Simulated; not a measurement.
# ClLuO4Bi2, LDA: a self-consistent calculation at fixed positions

Program: an electronic-structure code (development build), plane waves with its own PAW datasets. The cell matches entry 1526508 of the Crystallography Open Database, at 1.048 times its volume per atom.

## Input

Lengths are in Å, energies in eV and positions fractional. Keys for the starting density, mixing and convergence are left out.

```yaml
crystal:
  lattice:
    - [3.882848, 0.0, 0.0]
    - [0.0, 3.882848, 0.0]
    - [0.0, 0.0, 8.994167]
  atoms:
    - { symbol: Cl, position: [0.0, 0.0, 0.5] }
    - { symbol: Lu, position: [0.0, 0.0, 0.0] }
    - { symbol: O, position: [0.5, 0.0, 0.848] }
    - { symbol: O, position: [0.0, 0.5, 0.848] }
    - { symbol: O, position: [0.5, 0.0, 0.152] }
    - { symbol: O, position: [0.0, 0.5, 0.152] }
    - { symbol: Bi, position: [0.5, 0.5, 0.7193] }
    - { symbol: Bi, position: [0.5, 0.5, 0.2807] }
kpoints:
  mp_grid: { grid: [5, 5, 2], shift: [0.0, 0.0, 0.5] }
magnetization:
  spin_polarized: false
scf:
  occupations: { method: fermi_dirac }
  lower_state_search: "off"
hamiltonian:
  pseudopotentials: { kind: paw }
  xc: lda
basis:
  ecutwfc: 420
```

## Result

- Free energy: -41936.0067 eV per cell, -5242.0008 eV per atom (its zero depends on the PAW datasets)
- Energy extrapolated to zero smearing: -41936.0066 eV per cell
- Valence electrons: 86
- k-points at the start of the run: 6
- Spin: not polarised

Electrons near each atom are the smooth valence density's integral over a sphere (radii in Å: Cl 1.28, Lu 1.40, O 0.95, Bi 1.40). The spheres may overlap, only waves up to 11 Å⁻¹ are summed, and the values aren't ionic charges.

| Atom | Electrons |
|---|---|
| Cl 1 | 6.14 |
| Lu 2 | 22.90 |
| O 3 | 5.64 |
| O 4 | 5.64 |
| O 5 | 5.64 |
| O 6 | 5.64 |
| Bi 7 | 12.71 |
| Bi 8 | 12.71 |

Long-wave Fourier components of the smooth valence density, as its integral over the cell times exp(-iG·r), in electrons:

| h k l | d, Å | Re | Im |
|---|---|---|---|
| 0 0 1 | 8.994 | 25.4 | 0.00 |
| 0 0 2 | 4.497 | -1.29 | 0.00 |
| 0 1 0 | 3.883 | 4.70 | 0.00 |
| 1 0 0 | 3.883 | 4.70 | 0.00 |
| 0 1 1 | 3.565 | 18.1 | 0.00 |
| 0 1 -1 | 3.565 | 18.1 | 0.00 |
| 1 0 1 | 3.565 | 18.1 | 0.00 |
| 1 0 -1 | 3.565 | 18.1 | 0.00 |
| 0 0 3 | 2.998 | 4.96 | 0.00 |
| 0 1 2 | 2.939 | 34.6 | 0.00 |
| 0 1 -2 | 2.939 | 34.6 | 0.00 |
| 1 0 2 | 2.939 | 34.6 | 0.00 |
| 1 0 -2 | 2.939 | 34.6 | 0.00 |
| 1 1 0 | 2.746 | 16.6 | 0.00 |

This state isn't known to be the ground state.
